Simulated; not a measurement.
# S6Ba2Ag2Er2, PBE: a self-consistent calculation at fixed positions

Program: an electronic-structure code (development build), plane waves with its own PAW datasets. The cell is strained, with displaced atoms. It was generated, and needn't be a real material.

## Input

Lengths are in Å, energies in eV and positions fractional. Keys for the starting density, mixing and convergence are left out.

```yaml
crystal:
  lattice:
    - [0.027001, 3.945134, 0.028502]
    - [8.785966, -1.914247, 0.151798]
    - [1.817809, -0.045716, -8.333772]
  atoms:
    - { symbol: S, position: [0.492372, 0.023941, 0.489835] }
    - { symbol: S, position: [0.650349, 0.374809, 0.688892] }
    - { symbol: S, position: [0.366099, 0.623409, 0.331006] }
    - { symbol: S, position: [0.945736, 0.988103, 0.984185] }
    - { symbol: S, position: [0.311245, 0.690959, 0.893965] }
    - { symbol: S, position: [0.650796, 0.349528, 0.151356] }
    - { symbol: Ba, position: [0.133392, 0.297106, 0.421541] }
    - { symbol: Ba, position: [0.881233, 0.716903, 0.543895] }
    - { symbol: Ag, position: [0.504098, 0.026169, 0.792214] }
    - { symbol: Ag, position: [0.470292, 0.974106, 0.218433] }
    - { symbol: Er, position: [0.130621, 0.307842, 0.96356] }
    - { symbol: Er, position: [0.853441, 0.670974, 0.09808] }
kpoints:
  mp_grid: { grid: [5, 2, 2], shift: [0.0, 0.5, 0.0] }
magnetization:
  spin_polarized: false
scf:
  occupations: { method: fermi_dirac }
  lower_state_search: "off"
hamiltonian:
  pseudopotentials: { kind: paw }
  xc: pbe
basis:
  ecutwfc: 420
```

## Result

- Free energy: -56680.9046 eV per cell, -4723.4087 eV per atom (its zero depends on the PAW datasets)
- Energy extrapolated to zero smearing: -56680.2888 eV per cell
- Valence electrons: 138
- k-points at the start of the run: 10
- Spin: not polarised

Electrons near each atom are the smooth valence density's integral over a sphere (radii in Å: S 1.32, Ba 1.40, Ag 1.40, Er 1.40). The spheres may overlap, only waves up to 11 Å⁻¹ are summed, and the values aren't ionic charges.

| Atom | Electrons |
|---|---|
| S 1 | 5.36 |
| S 2 | 5.26 |
| S 3 | 5.46 |
| S 4 | 5.35 |
| S 5 | 5.34 |
| S 6 | 5.49 |
| Ba 7 | 7.45 |
| Ba 8 | 7.41 |
| Ag 9 | 17.99 |
| Ag 10 | 17.95 |
| Er 11 | 19.93 |
| Er 12 | 20.05 |

Long-wave Fourier components of the smooth valence density, as the integral over the cell of the density times exp(-iG·r), in electrons:

| h k l | d, Å | Re | Im |
|---|---|---|---|
| 0 1 0 | 8.632 | 11.9 | -0.80 |
| 0 0 1 | 8.366 | 32.0 | -9.72 |
| 0 1 1 | 6.694 | 11.0 | 2.96 |
| 0 1 -1 | 5.496 | -17.3 | -7.61 |
| 0 2 0 | 4.316 | 0.43 | -1.67 |
| 0 0 2 | 4.183 | 4.39 | -3.06 |
| 0 2 1 | 4.182 | -9.94 | 3.09 |
| 0 1 2 | 4.090 | -5.28 | 2.05 |
| 1 0 0 | 3.859 | -9.20 | -0.70 |
| 1 -1 0 | 3.832 | -14.6 | -3.32 |
| 0 2 -1 | 3.563 | -6.08 | -1.56 |
| 1 -1 -1 | 3.561 | 11.1 | 5.69 |
| 1 0 1 | 3.545 | 16.5 | -2.84 |
| 0 1 -2 | 3.506 | -41.8 | -12.7 |

This state isn't known to be the ground state. Spin polarisation was switched off, and a magnetic state may lie much lower.
